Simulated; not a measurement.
# O3LaV, a composed functional: a self-consistent calculation at fixed positions

Program: an electronic-structure code (development build), plane waves with its own PAW datasets. The cell matches entry 4124856 of the Crystallography Open Database, at 0.990 times its volume per atom.

## Input

Lengths are in Å, energies in eV and positions fractional. Keys for the starting density, mixing and convergence are left out.

```yaml
crystal:
  lattice:
    - [3.896919, 0.0, 0.0]
    - [0.0, 3.896919, 0.0]
    - [0.0, 0.0, 3.896919]
  atoms:
    - { symbol: O, position: [0.5, 0.5, 0.0], spin: 0.0 }
    - { symbol: O, position: [0.0, 0.5, 0.5], spin: 0.0 }
    - { symbol: O, position: [0.5, 0.0, 0.5], spin: 0.0 }
    - { symbol: La, position: [0.0, 0.0, 0.0], spin: 0.0 }
    - { symbol: V, position: [0.5, 0.5, 0.5], spin: 2.0 }
kpoints:
  mp_grid: { grid: [5, 5, 5], shift: [0, 0, 0] }
magnetization:
  spin_polarized: true
scf:
  occupations: { method: gaussian, width: 0.0581 }
hamiltonian:
  pseudopotentials: { kind: paw }
  xc:
    exchange: hjs_pbesol
    correlation: pbesol
    exx: { coeff: 0.346, omega: 0.183 }
basis:
  ecutwfc: 420
```

## Result

- Free energy: -10793.6286 eV per cell, -2158.7257 eV per atom (its zero depends on the PAW datasets)
- Energy extrapolated to zero smearing: -10793.6286 eV per cell
- Valence electrons: 42
- k-points at the start of the run: 10
- Spin: collinear
- Total spin moment of the cell: about 2.0 μB

Electrons near each atom are the smooth valence density's integral over a sphere (radii in Å: O 0.95, La 1.40, V 1.40). The spheres may overlap, only waves up to 11 Å⁻¹ are summed, and the values aren't ionic charges. The spin moments are the program's own, from other spheres that don't overlap.

| Atom | Electrons | Spin moment, μB |
|---|---|---|
| O 1 | 5.80 | 0.02 |
| O 2 | 5.80 | 0.02 |
| O 3 | 5.80 | 0.02 |
| La 4 | 7.99 | 0.01 |
| V 5 | 13.36 | 1.48 |

Long-wave Fourier components of the smooth valence density, as the integral over the cell of the density times exp(-iG·r), in electrons:

| h k l | d, Å | Re | Im |
|---|---|---|---|
| 0 0 1 | 3.897 | -9.15 | 0.00 |
| 0 1 0 | 3.897 | -9.15 | 0.00 |
| 1 0 0 | 3.897 | -9.15 | 0.00 |
| 0 1 1 | 2.756 | 6.89 | 0.00 |
| 0 1 -1 | 2.756 | 6.78 | 0.00 |
| 1 0 1 | 2.756 | 6.78 | 0.00 |
| 1 0 -1 | 2.756 | 6.89 | 0.00 |
| 1 1 0 | 2.756 | 6.78 | 0.00 |
| 1 -1 0 | 2.756 | 6.89 | 0.00 |
| 1 1 1 | 2.250 | 6.29 | 0.00 |
| 1 1 -1 | 2.250 | 6.29 | 0.00 |
| 1 -1 1 | 2.250 | 6.29 | 0.00 |
| 1 -1 -1 | 2.250 | 6.20 | 0.00 |
| 0 0 2 | 1.948 | 15.6 | 0.00 |

This state isn't known to be the ground state. A hybrid can settle in a wrong state on a partly filled d or f shell, so these values are doubtful.
